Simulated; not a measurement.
# Ge2HoAu2, PBE: a self-consistent calculation at fixed positions

Program: an electronic-structure code (development build), plane waves with its own PAW datasets. The cell is a known structure type with other elements put in, then strained and with its atoms displaced. It was generated, and needn't be a real material.

## Input

Lengths are in Å, energies in eV and positions fractional. Keys for the starting density, mixing and convergence are left out.

```yaml
crystal:
  lattice:
    - [0.003435, 4.307129, -0.003737]
    - [4.316954, 0.003435, -0.003703]
    - [2.164463, 2.159589, -4.964258]
  atoms:
    - { symbol: Ge, position: [0.430068, 0.317613, 0.248667] }
    - { symbol: Ge, position: [0.567385, 0.568408, 0.76993] }
    - { symbol: Ho, position: [0.077914, 0.114472, 0.968208] }
    - { symbol: Au, position: [0.754824, 0.208889, 0.511629] }
    - { symbol: Au, position: [0.221779, 0.774454, 0.451094] }
kpoints:
  mp_grid: { grid: [5, 5, 4], shift: [0.5, 0.5, 0.0] }
magnetization:
  spin_polarized: false
scf:
  occupations: { method: fermi_dirac }
  lower_state_search: "off"
hamiltonian:
  pseudopotentials: { kind: paw }
  xc: pbe
basis:
  ecutwfc: 420
```

## Result

- Free energy: -46205.8007 eV per cell, -9241.1601 eV per atom (its zero depends on the PAW datasets)
- Energy extrapolated to zero smearing: -46205.4664 eV per cell
- Valence electrons: 87
- k-points at the start of the run: 51
- Spin: not polarised

Electrons near each atom are the smooth valence density's integral over a sphere (radii in Å: Ge 1.40, Ho 1.40, Au 1.40). The spheres may overlap, only waves up to 11 Å⁻¹ are summed, and the values aren't ionic charges.

| Atom | Electrons |
|---|---|
| Ge 1 | 13.67 |
| Ge 2 | 13.39 |
| Ho 3 | 19.12 |
| Au 4 | 18.19 |
| Au 5 | 18.22 |

Long-wave Fourier components of the smooth valence density, as its integral over the cell times exp(-iG·r), in electrons:

| h k l | d, Å | Re | Im |
|---|---|---|---|
| 0 0 1 | 4.960 | -12.0 | -0.24 |
| 0 1 1 | 3.961 | -2.60 | -13.0 |
| 0 1 0 | 3.956 | 3.11 | -15.7 |
| 1 0 1 | 3.953 | -3.41 | -5.64 |
| 1 0 0 | 3.948 | -3.20 | -7.47 |
| 1 1 1 | 3.051 | 2.06 | -11.7 |
| 1 -1 0 | 3.047 | 7.94 | -3.64 |
| 0 1 2 | 2.627 | 18.7 | -2.34 |
| 1 0 2 | 2.625 | 36.3 | 0.16 |
| 0 1 -1 | 2.623 | 10.2 | -4.53 |
| 1 0 -1 | 2.621 | 17.5 | -7.48 |
| 1 1 2 | 2.602 | 22.9 | -2.94 |
| 1 1 0 | 2.596 | 29.9 | -6.66 |
| 1 -1 1 | 2.596 | 24.0 | 9.63 |

This state isn't known to be the ground state.
